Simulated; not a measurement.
# Ca7F16, r2SCAN: a self-consistent calculation at fixed positions

Program: an electronic-structure code (development build), plane waves with its own PAW datasets. The cell is a crystal's, with a point defect. It was generated, and needn't be a real material.

## Input

Lengths are in Å, energies in eV and positions fractional. Keys for the starting density, mixing and convergence are left out.

```yaml
crystal:
  lattice:
    - [0.0, 5.46439896, 5.46439896]
    - [5.46439896, 0.0, 5.46439896]
    - [5.46439896, 5.46439896, 0.0]
  atoms:
    - { symbol: Ca, position: [0.0, 0.0, 0.5] }
    - { symbol: Ca, position: [0.0, 0.5, 0.0] }
    - { symbol: Ca, position: [0.0, 0.5, 0.5] }
    - { symbol: Ca, position: [0.5, 0.0, 0.0] }
    - { symbol: Ca, position: [0.5, 0.0, 0.5] }
    - { symbol: Ca, position: [0.5, 0.5, 0.0] }
    - { symbol: Ca, position: [0.5, 0.5, 0.5] }
    - { symbol: F, position: [0.128703579, 0.128703579, 0.128703579], spin: 0.125 }
    - { symbol: F, position: [0.128703579, 0.128703579, 0.613889262], spin: 0.125 }
    - { symbol: F, position: [0.128703579, 0.613889262, 0.128703579], spin: 0.125 }
    - { symbol: F, position: [0.125, 0.625, 0.625] }
    - { symbol: F, position: [0.613889262, 0.128703579, 0.128703579], spin: 0.125 }
    - { symbol: F, position: [0.625, 0.125, 0.625] }
    - { symbol: F, position: [0.625, 0.625, 0.125] }
    - { symbol: F, position: [0.625, 0.625, 0.625] }
    - { symbol: F, position: [0.375, 0.375, 0.375] }
    - { symbol: F, position: [0.375, 0.375, 0.875] }
    - { symbol: F, position: [0.375, 0.875, 0.375] }
    - { symbol: F, position: [0.386110738, 0.871296421, 0.871296421], spin: 0.125 }
    - { symbol: F, position: [0.875, 0.375, 0.375] }
    - { symbol: F, position: [0.871296421, 0.386110738, 0.871296421], spin: 0.125 }
    - { symbol: F, position: [0.871296421, 0.871296421, 0.386110738], spin: 0.125 }
    - { symbol: F, position: [0.871296421, 0.871296421, 0.871296421], spin: 0.125 }
kpoints:
  mp_grid: { grid: [3, 3, 3], shift: [0.0, 0.0, 0.0] }
magnetization:
  spin_polarized: true
scf:
  occupations: { method: fermi_dirac }
hamiltonian:
  pseudopotentials: { kind: paw }
  xc: r2scan
basis:
  ecutwfc: 500
total_charge: -1
```

## Result

- Free energy: -25746.3000 eV per cell, -1119.4043 eV per atom (its zero depends on the PAW datasets)
- Energy extrapolated to zero smearing: -25746.1625 eV per cell
- Valence electrons: 183
- k-points at the start of the run: 4
- Spin: collinear
- Total spin moment of the cell: about 0.9 μB

Electrons near each atom are the smooth valence density's integral over a sphere (radii in Å: Ca 1.40, F 0.96). The spheres may overlap, only waves up to 11 Å⁻¹ are summed, and the values aren't ionic charges. The spin moments are the program's own, from other spheres that don't overlap.

| Atom | Electrons | Spin moment, μB |
|---|---|---|
| Ca 1 | 8.51 | 0.00 |
| Ca 2 | 8.51 | 0.00 |
| Ca 3 | 8.51 | 0.00 |
| Ca 4 | 8.51 | 0.00 |
| Ca 5 | 8.51 | 0.00 |
| Ca 6 | 8.51 | 0.00 |
| Ca 7 | 8.50 | 0.00 |
| F 8 | 6.71 | 0.10 |
| F 9 | 6.71 | 0.10 |
| F 10 | 6.71 | 0.10 |
| F 11 | 6.77 | 0.01 |
| F 12 | 6.71 | 0.10 |
| F 13 | 6.77 | 0.01 |
| F 14 | 6.77 | 0.01 |
| F 15 | 6.77 | 0.01 |
| F 16 | 6.77 | 0.01 |
| F 17 | 6.77 | 0.01 |
| F 18 | 6.77 | 0.01 |
| F 19 | 6.71 | 0.10 |
| F 20 | 6.77 | 0.01 |
| F 21 | 6.71 | 0.10 |
| F 22 | 6.71 | 0.10 |
| F 23 | 6.71 | 0.10 |

Long-wave Fourier components of the smooth valence density, as its integral over the cell times exp(-iG·r), in electrons:

| h k l | d, Å | Re | Im |
|---|---|---|---|
| 0 0 1 | 6.310 | -9.46 | 0.00 |
| 0 1 0 | 6.310 | -9.46 | 0.00 |
| 1 0 0 | 6.310 | -9.46 | 0.00 |
| 1 1 1 | 6.310 | -9.46 | 0.00 |
| 0 1 1 | 5.464 | -10.3 | 0.00 |
| 1 0 1 | 5.464 | -10.3 | 0.00 |
| 1 1 0 | 5.464 | -10.3 | 0.00 |
| 0 1 -1 | 3.864 | -6.53 | 0.00 |
| 1 0 -1 | 3.864 | -6.53 | 0.00 |
| 1 1 2 | 3.864 | -6.53 | 0.00 |
| 1 2 1 | 3.864 | -6.53 | 0.00 |
| 1 -1 0 | 3.864 | -6.53 | 0.00 |
| 2 1 1 | 3.864 | -6.53 | 0.00 |
| 0 1 2 | 3.295 | -6.27 | 0.00 |

This state isn't known to be the ground state.
